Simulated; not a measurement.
# La2O6Mn2, r2SCAN: a self-consistent calculation at fixed positions

Program: an electronic-structure code (development build), plane waves with its own PAW datasets. The cell is a slab in vacuum. It was generated, and needn't be a real material.

## Input

Lengths are in Å, energies in eV and positions fractional. Keys for the starting density, mixing and convergence are left out.

```yaml
crystal:
  lattice:
    - [5.258253, 0.0, 0.0]
    - [2.62577, -4.606137, 0.0]
    - [0.0, 0.0, 20.66056814]
  atoms:
    - { symbol: La, position: [0.798397, 0.798497, 0.43954956] }
    - { symbol: La, position: [0.464741, 0.493882, 0.53981266] }
    - { symbol: O, position: [0.913704, 0.019393, 0.53850548] }
    - { symbol: O, position: [0.803959, 0.290561, 0.41141173] }
    - { symbol: O, position: [0.332507, 0.750243, 0.44904018] }
    - { symbol: O, position: [0.351578, 0.237763, 0.43128127] }
    - { symbol: O, position: [0.380491, 0.998698, 0.55496533] }
    - { symbol: O, position: [0.967251, 0.508183, 0.52999073] }
    - { symbol: Mn, position: [0.137221, 0.103254, 0.47692885] }
    - { symbol: Mn, position: [0.817987, 0.78281, 0.58858827] }
kpoints:
  mp_grid: { grid: [4, 4, 1], shift: [0.0, 0.0, 0.0] }
magnetization:
  spin_polarized: false
scf:
  occupations: { method: gaussian, width: 0.0137 }
  lower_state_search: "off"
hamiltonian:
  pseudopotentials: { kind: paw }
  xc: r2scan
efield:
  axis: 3
  dipole_correction: true
basis:
  ecutwfc: 500
```

## Result

- Free energy: -23749.9708 eV per cell, -2374.9971 eV per atom (its zero depends on the PAW datasets)
- Energy extrapolated to zero smearing: -23749.9701 eV per cell
- Valence electrons: 88
- k-points at the start of the run: 10
- Spin: not polarised

Electrons near each atom are the smooth valence density's integral over a sphere (radii in Å: La 1.40, O 0.95, Mn 1.40). The spheres may overlap, only waves up to 11 Å⁻¹ are summed, and the values aren't ionic charges.

| Atom | Electrons |
|---|---|
| La 1 | 8.22 |
| La 2 | 8.27 |
| O 3 | 5.75 |
| O 4 | 5.50 |
| O 5 | 5.78 |
| O 6 | 5.63 |
| O 7 | 5.63 |
| O 8 | 5.81 |
| Mn 9 | 15.93 |
| Mn 10 | 15.14 |

Long-wave Fourier components of the smooth valence density, as its integral over the cell times exp(-iG·r), in electrons:

| h k l | d, Å | Re | Im |
|---|---|---|---|
| 0 0 1 | 20.661 | -81.1 | 1.36 |
| 0 0 2 | 10.330 | 62.4 | -2.01 |
| 0 0 3 | 6.887 | -37.5 | 1.69 |
| 0 0 4 | 5.165 | 12.9 | -0.64 |
| 0 1 0 | 4.606 | 12.2 | 5.17 |
| 1 0 0 | 4.568 | 10.6 | 2.95 |
| 1 1 0 | 4.565 | -8.02 | -4.71 |
| 0 1 1 | 4.496 | -20.1 | -3.64 |
| 0 1 -1 | 4.496 | -3.03 | -4.21 |
| 1 0 1 | 4.460 | -14.7 | 0.47 |
| 1 0 -1 | 4.460 | -5.10 | -2.31 |
| 1 1 1 | 4.458 | 1.57 | 0.48 |
| 1 1 -1 | 4.458 | 11.7 | 10.5 |
| 0 1 2 | 4.207 | 23.8 | 0.57 |

This state isn't known to be the ground state.
